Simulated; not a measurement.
# Se8Sn2Cd2Cu4, PBE: a self-consistent calculation at fixed positions

Program: an electronic-structure code (development build), plane waves with its own PAW datasets. The cell is a slab in vacuum. It was generated, and needn't be a real material.

## Input

Lengths are in Å, energies in eV and positions fractional. Keys for the starting density, mixing and convergence are left out.

```yaml
crystal:
  lattice:
    - [5.71852, 0.0, 0.0]
    - [2.744974, -10.160238, 0.0]
    - [0.0, 0.0, 14.768541]
  atoms:
    - { symbol: Se, position: [0.267332, 0.99447, 0.117107] }
    - { symbol: Se, position: [0.049895, 0.459732, 0.325974] }
    - { symbol: Se, position: [0.437177, 0.641092, 0.170944] }
    - { symbol: Se, position: [0.177335, 0.097986, 0.347207] }
    - { symbol: Se, position: [0.82941, 0.768594, 0.011256] }
    - { symbol: Se, position: [0.631677, 0.213794, 0.217401] }
    - { symbol: Se, position: [0.061784, 0.396385, 0.064164] }
    - { symbol: Se, position: [0.875422, 0.855302, 0.258283] }
    - { symbol: Sn, position: [0.378891, 0.193817, 0.091632] }
    - { symbol: Sn, position: [0.180049, 0.659269, 0.288138] }
    - { symbol: Cd, position: [0.736721, 0.432366, 0.18225] }
    - { symbol: Cd, position: [0.563525, 0.898803, 0.387494] }
    - { symbol: Cu, position: [0.611035, 0.798911, 0.136681] }
    - { symbol: Cu, position: [0.391876, 0.258924, 0.336906] }
    - { symbol: Cu, position: [0.184737, 0.574971, 0.036634] }
    - { symbol: Cu, position: [0.988486, 0.039611, 0.241104] }
kpoints:
  mp_grid: { grid: [3, 2, 1], shift: [0.5, 0.0, 0.0] }
magnetization:
  spin_polarized: false
scf:
  occupations: { method: fermi_dirac }
  lower_state_search: "off"
hamiltonian:
  pseudopotentials: { kind: paw }
  xc: pbe
basis:
  ecutwfc: 420
```

## Result

- Free energy: -98807.4869 eV per cell, -6175.4679 eV per atom (its zero depends on the PAW datasets)
- Energy extrapolated to zero smearing: -98807.3637 eV per cell
- Valence electrons: 272
- k-points at the start of the run: 4
- Spin: not polarised

Electrons near each atom are the smooth valence density's integral over a sphere (radii in Å: Se 1.40, Sn 1.40, Cd 1.40, Cu 1.40). The spheres may overlap, only waves up to 11 Å⁻¹ are summed, and the values aren't ionic charges.

| Atom | Electrons |
|---|---|
| Se 1 | 15.13 |
| Se 2 | 15.02 |
| Se 3 | 15.48 |
| Se 4 | 15.26 |
| Se 5 | 14.95 |
| Se 6 | 15.35 |
| Se 7 | 15.25 |
| Se 8 | 15.32 |
| Sn 9 | 12.46 |
| Sn 10 | 12.60 |
| Cd 11 | 18.91 |
| Cd 12 | 18.64 |
| Cu 13 | 18.87 |
| Cu 14 | 18.59 |
| Cu 15 | 18.42 |
| Cu 16 | 19.15 |

Long-wave Fourier components of the smooth valence density, as its integral over the cell times exp(-iG·r), in electrons:

| h k l | d, Å | Re | Im |
|---|---|---|---|
| 0 0 1 | 14.768 | 58.7 | -194 |
| 0 1 0 | 10.160 | 7.22 | 8.03 |
| 0 1 1 | 8.371 | -32.4 | 6.12 |
| 0 1 -1 | 8.371 | -20.7 | 34.2 |
| 0 0 2 | 7.384 | -51.7 | -31.4 |
| 0 1 2 | 5.973 | -4.55 | 38.0 |
| 0 1 -2 | 5.973 | -32.7 | -0.37 |
| 1 0 0 | 5.521 | 2.16 | -17.8 |
| 1 1 0 | 5.488 | -43.2 | 10.6 |
| 1 0 1 | 5.171 | 1.70 | 4.29 |
| 1 0 -1 | 5.171 | 15.6 | -2.54 |
| 1 1 1 | 5.145 | -5.36 | 12.1 |
| 1 1 -1 | 5.145 | -5.48 | -7.01 |
| 0 2 0 | 5.080 | -0.44 | 6.45 |

This state isn't known to be the ground state.
